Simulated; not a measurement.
# Ca2Ba2C2O6N, r2SCAN: a self-consistent calculation at fixed positions

Program: an electronic-structure code (development build), plane waves with its own PAW datasets. The cell is a crystal's, with a point defect. It was generated, and needn't be a real material.

## Input

Lengths are in Å, energies in eV and positions fractional. Keys for the starting density, mixing and convergence are left out.

```yaml
crystal:
  lattice:
    - [5.245863, -0.077634, -0.030132]
    - [-2.690164, 4.642489, -0.029501]
    - [-0.072878, -0.124466, 12.860885]
  atoms:
    - { symbol: Ca, position: [0.337067, 0.668889, 0.307319] }
    - { symbol: Ca, position: [0.662862, 0.328904, 0.804258] }
    - { symbol: Ba, position: [0.326273, 0.66417, 0.999254] }
    - { symbol: Ba, position: [0.666975, 0.329952, 0.500781] }
    - { symbol: C, position: [0.997364, 0.996256, 0.42291] }
    - { symbol: C, position: [0.007206, 0.001242, 0.921453] }
    - { symbol: O, position: [0.140251, 0.865523, 0.426258] }
    - { symbol: O, position: [0.272893, 0.136209, 0.924862] }
    - { symbol: O, position: [0.1349, 0.271968, 0.425193] }
    - { symbol: O, position: [0.865678, 0.13608, 0.925081] }
    - { symbol: O, position: [0.729609, 0.867911, 0.425405] }
    - { symbol: O, position: [0.856859, 0.719348, 0.926289] }
    - { symbol: "N", position: [0.957818, 0.928499, 0.677887] }
kpoints:
  mp_grid: { grid: [4, 4, 2], shift: [0.5, 0.0, 0.5] }
magnetization:
  spin_polarized: false
scf:
  occupations: { method: fermi_dirac, width: 0.1191 }
  lower_state_search: "off"
hamiltonian:
  pseudopotentials: { kind: paw }
  xc: r2scan
basis:
  ecutwfc: 500
```

## Result

- Free energy: -19875.7781 eV per cell, -1528.9060 eV per atom (its zero depends on the PAW datasets)
- Energy extrapolated to zero smearing: -19875.6331 eV per cell
- Valence electrons: 89
- k-points at the start of the run: 16
- Spin: not polarised

Electrons near each atom are the smooth valence density's integral over a sphere (radii in Å: Ca 1.40, Ba 1.40, C 1.06, O 0.95, N 1.02). The spheres may overlap, only waves up to 11 Å⁻¹ are summed, and the values aren't ionic charges.

| Atom | Electrons |
|---|---|
| Ca 1 | 8.35 |
| Ca 2 | 8.31 |
| Ba 3 | 7.33 |
| Ba 4 | 7.32 |
| C 5 | 6.48 |
| C 6 | 6.34 |
| O 7 | 6.04 |
| O 8 | 6.15 |
| O 9 | 6.04 |
| O 10 | 6.02 |
| O 11 | 6.14 |
| O 12 | 5.99 |
| N 13 | 4.28 |

Long-wave Fourier components of the smooth valence density, as its integral over the cell times exp(-iG·r), in electrons:

| h k l | d, Å | Re | Im |
|---|---|---|---|
| 0 0 1 | 12.858 | -2.43 | 4.74 |
| 0 0 2 | 6.429 | 23.1 | 39.7 |
| 1 -1 0 | 4.615 | 9.13 | -0.89 |
| 0 1 0 | 4.601 | 9.27 | 1.70 |
| 1 0 0 | 4.499 | 9.22 | 1.08 |
| 0 1 -1 | 4.360 | -14.6 | -3.78 |
| 1 -1 -1 | 4.345 | -16.5 | -3.32 |
| 1 -1 1 | 4.343 | 13.0 | 4.46 |
| 0 1 1 | 4.306 | 10.0 | 3.10 |
| 0 0 3 | 4.286 | 4.24 | -1.05 |
| 1 0 -1 | 4.273 | 12.9 | -4.78 |
| 1 0 1 | 4.221 | -16.3 | 2.76 |
| 0 1 -2 | 3.777 | 5.95 | -7.56 |
| 1 -1 -2 | 3.750 | 7.91 | -5.65 |

This state isn't known to be the ground state.
